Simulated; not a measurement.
# LaAuGa3, PBE: a self-consistent calculation at fixed positions

Program: an electronic-structure code (development build), plane waves with its own PAW datasets. The cell is a known structure type with other elements put in, at an estimated volume. It was generated, and needn't be a real material.

## Input

Lengths are in Å, energies in eV and positions fractional. Keys for the starting density, mixing and convergence are left out.

```yaml
crystal:
  lattice:
    - [0.0, 4.403943, 0.0]
    - [4.403943, 0.0, 0.0]
    - [2.201972, 2.201972, -5.37074]
  atoms:
    - { symbol: La, position: [0.1336, 0.1336, 0.7328] }
    - { symbol: Au, position: [0.5204, 0.5204, 0.9592] }
    - { symbol: Ga, position: [0.8827, 0.3827, 0.2346] }
    - { symbol: Ga, position: [0.3827, 0.8827, 0.2346] }
    - { symbol: Ga, position: [0.7515, 0.7515, 0.497] }
kpoints:
  mp_grid: { grid: [5, 5, 4], shift: [0.0, 0.0, 0.0] }
magnetization:
  spin_polarized: false
scf:
  occupations: { method: fermi_dirac, width: 0.0116 }
  lower_state_search: "off"
hamiltonian:
  pseudopotentials: { kind: paw }
  xc: pbe
basis:
  ecutwfc: 420
```

## Result

- Free energy: -30751.7269 eV per cell, -6150.3454 eV per atom (its zero depends on the PAW datasets)
- Energy extrapolated to zero smearing: -30751.7261 eV per cell
- Valence electrons: 69
- k-points at the start of the run: 33
- Spin: not polarised

Electrons near each atom are the smooth valence density's integral over a sphere (radii in Å: La 1.40, Au 1.40, Ga 1.40). The spheres may overlap, only waves up to 11 Å⁻¹ are summed, and the values aren't ionic charges.

| Atom | Electrons |
|---|---|
| La 1 | 8.15 |
| Au 2 | 18.02 |
| Ga 3 | 12.12 |
| Ga 4 | 12.12 |
| Ga 5 | 12.27 |

Long-wave Fourier components of the smooth valence density, as its integral over the cell times exp(-iG·r), in electrons:

| h k l | d, Å | Re | Im |
|---|---|---|---|
| 0 0 1 | 5.371 | 5.65 | -11.1 |
| 0 1 0 | 4.075 | -10.2 | 7.85 |
| 0 1 1 | 4.075 | -10.2 | -7.85 |
| 1 0 0 | 4.075 | -10.2 | 7.85 |
| 1 0 1 | 4.075 | -10.2 | -7.85 |
| 1 1 1 | 3.114 | 6.92 | 0.00 |
| 1 -1 0 | 3.114 | 6.92 | 0.00 |
| 0 1 2 | 2.778 | -13.1 | 6.63 |
| 0 1 -1 | 2.778 | -13.1 | -6.63 |
| 1 0 2 | 2.778 | -13.1 | 6.63 |
| 1 0 -1 | 2.778 | -13.1 | -6.63 |
| 1 1 0 | 2.694 | -0.36 | -22.7 |
| 1 1 2 | 2.694 | -0.37 | 22.7 |
| 1 -1 1 | 2.694 | -0.37 | 22.7 |

This state isn't known to be the ground state.
